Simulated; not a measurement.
# GeCu2I4Cd, a composed functional: a self-consistent calculation at fixed positions

Program: an electronic-structure code (development build), plane waves with its own PAW datasets. The cell is a known structure type with other elements put in, at an estimated volume. It was generated, and needn't be a real material.

## Input

Lengths are in Å, energies in eV and positions fractional. Keys for the starting density, mixing and convergence are left out.

```yaml
crystal:
  lattice:
    - [0.0, 6.442867, 0.0]
    - [6.442867, 0.0, 0.0]
    - [3.221433, 3.221433, -6.194543]
  atoms:
    - { symbol: Ge, position: [0.5, 0.5, 0.0] }
    - { symbol: Cu, position: [0.25, 0.75, 0.5] }
    - { symbol: Cu, position: [0.75, 0.25, 0.5] }
    - { symbol: I, position: [0.4042, 0.4042, 0.7326] }
    - { symbol: I, position: [0.5958, 0.1368, 0.2674] }
    - { symbol: I, position: [0.8632, 0.8632, 0.7326] }
    - { symbol: I, position: [0.1368, 0.5958, 0.2674] }
    - { symbol: Cd, position: [0.0, 0.0, 0.0] }
kpoints:
  mp_grid: { grid: [3, 3, 3], shift: [0.0, 0.0, 0.5] }
magnetization:
  spin_polarized: false
scf:
  occupations: { method: fermi_dirac }
  lower_state_search: "off"
hamiltonian:
  pseudopotentials: { kind: paw }
  xc: { exchange: r2scan, correlation: pbe }
basis:
  ecutwfc: 500
```

## Result

- Free energy: -55938.7015 eV per cell, -6992.3377 eV per atom (its zero depends on the PAW datasets)
- Energy extrapolated to zero smearing: -55938.6358 eV per cell
- Valence electrons: 140
- k-points at the start of the run: 6
- Spin: not polarised

Electrons near each atom are the smooth valence density's integral over a sphere (radii in Å: Ge 1.40, Cu 1.40, I 1.40, Cd 1.40). The spheres may overlap, only waves up to 11 Å⁻¹ are summed, and the values aren't ionic charges.

| Atom | Electrons |
|---|---|
| Ge 1 | 12.83 |
| Cu 2 | 18.26 |
| Cu 3 | 18.26 |
| I 4 | 15.16 |
| I 5 | 15.16 |
| I 6 | 15.16 |
| I 7 | 15.16 |
| Cd 8 | 18.72 |

Long-wave Fourier components of the smooth valence density, as its integral over the cell times exp(-iG·r), in electrons:

| h k l | d, Å | Re | Im |
|---|---|---|---|
| 0 0 1 | 6.194 | -11.4 | 0.00 |
| 0 1 0 | 5.716 | 0.46 | 0.00 |
| 0 1 1 | 5.716 | 0.46 | 0.00 |
| 1 0 0 | 5.716 | 0.46 | 0.00 |
| 1 0 1 | 5.716 | 0.46 | 0.00 |
| 1 1 1 | 4.556 | -4.36 | 0.00 |
| 1 -1 0 | 4.556 | -4.36 | 0.00 |
| 1 1 0 | 3.670 | 57.2 | 45.9 |
| 1 -1 1 | 3.670 | 57.2 | 45.9 |
| 1 -1 -1 | 3.670 | 57.2 | -45.9 |
| 1 1 2 | 3.670 | 57.2 | -45.9 |
| 0 1 -1 | 3.477 | 9.14 | 0.00 |
| 1 0 -1 | 3.477 | 9.14 | 0.00 |
| 0 1 2 | 3.477 | 9.14 | 0.00 |

This state isn't known to be the ground state.
